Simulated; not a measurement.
# Ba2Ti2O6, r2SCAN +U: a self-consistent calculation at fixed positions

Program: an electronic-structure code (development build), plane waves with its own PAW datasets. The cell matches entry 9014756 of the Crystallography Open Database, at 0.961 times its volume per atom.

## Input

Lengths are in Å, energies in eV and positions fractional. Keys for the starting density, mixing and convergence are left out.

```yaml
crystal:
  lattice:
    - [3.9508298, 0.0, 0.0]
    - [0.02040488, 7.90163987, 0.0]
    - [0.01020244, 0.0101827, 3.9508002]
  atoms:
    - { symbol: Ba, position: [0.0, 0.0, 0.0] }
    - { symbol: Ba, position: [0.0, 0.5, 0.0] }
    - { symbol: Ti, position: [0.486, 0.243, 0.486] }
    - { symbol: Ti, position: [0.486, 0.743, 0.486] }
    - { symbol: O, position: [0.5084, 0.2542, 0.0185] }
    - { symbol: O, position: [0.5084, 0.7542, 0.0185] }
    - { symbol: O, position: [0.0185, 0.2542, 0.5084] }
    - { symbol: O, position: [0.0185, 0.7542, 0.5084] }
    - { symbol: O, position: [0.5084, 0.00925, 0.5084] }
    - { symbol: O, position: [0.5084, 0.50925, 0.5084] }
kpoints:
  mp_grid: { grid: [5, 3, 5], shift: [0.0, 0.0, 0.0] }
magnetization:
  spin_polarized: true
scf:
  occupations: { method: fermi_dirac }
hamiltonian:
  pseudopotentials: { kind: paw }
  xc: r2scan
  hubbard:
    projectors: all-electron-ortho-atomic
    sites: [{ species: Ti, l: d, u_eff: 6.17 }]
basis:
  ecutwfc: 500
```

## Result

- Free energy: -20357.0587 eV per cell, -2035.7059 eV per atom (its zero depends on the PAW datasets)
- Energy extrapolated to zero smearing: -20357.0587 eV per cell
- Valence electrons: 80
- k-points at the start of the run: 24
- Spin: collinear, with every site's spin moment under 0.01 μB

Electrons near each atom are the smooth valence density's integral over a sphere (radii in Å: Ba 1.40, Ti 1.40, O 0.95). The spheres may overlap, only waves up to 11 Å⁻¹ are summed, and the values aren't ionic charges.

| Atom | Electrons |
|---|---|
| Ba 1 | 7.48 |
| Ba 2 | 7.48 |
| Ti 3 | 11.97 |
| Ti 4 | 11.97 |
| O 5 | 5.82 |
| O 6 | 5.82 |
| O 7 | 5.82 |
| O 8 | 5.82 |
| O 9 | 5.82 |
| O 10 | 5.82 |

Long-wave Fourier components of the smooth valence density, as its integral over the cell times exp(-iG·r), in electrons:

| h k l | d, Å | Re | Im |
|---|---|---|---|
| 0 2 0 | 3.951 | -16.8 | -1.64 |
| 0 0 1 | 3.951 | -16.8 | -1.64 |
| 1 0 0 | 3.951 | -16.8 | -1.64 |
| 0 2 1 | 2.797 | 10.6 | 4.45 |
| 1 2 0 | 2.797 | 10.6 | 4.45 |
| 1 0 1 | 2.797 | 10.6 | 4.45 |
| 0 2 -1 | 2.790 | 10.5 | 0.00 |
| 1 -2 0 | 2.790 | 10.5 | 0.00 |
| 1 0 -1 | 2.790 | 10.5 | 0.00 |
| 1 2 1 | 2.287 | 14.1 | -7.83 |
| 1 2 -1 | 2.279 | 14.1 | -2.62 |
| 1 -2 -1 | 2.279 | 14.1 | 2.62 |
| 1 -2 1 | 2.279 | 14.1 | -2.62 |
| 0 4 0 | 1.975 | 28.8 | -1.10 |

This state isn't known to be the ground state.
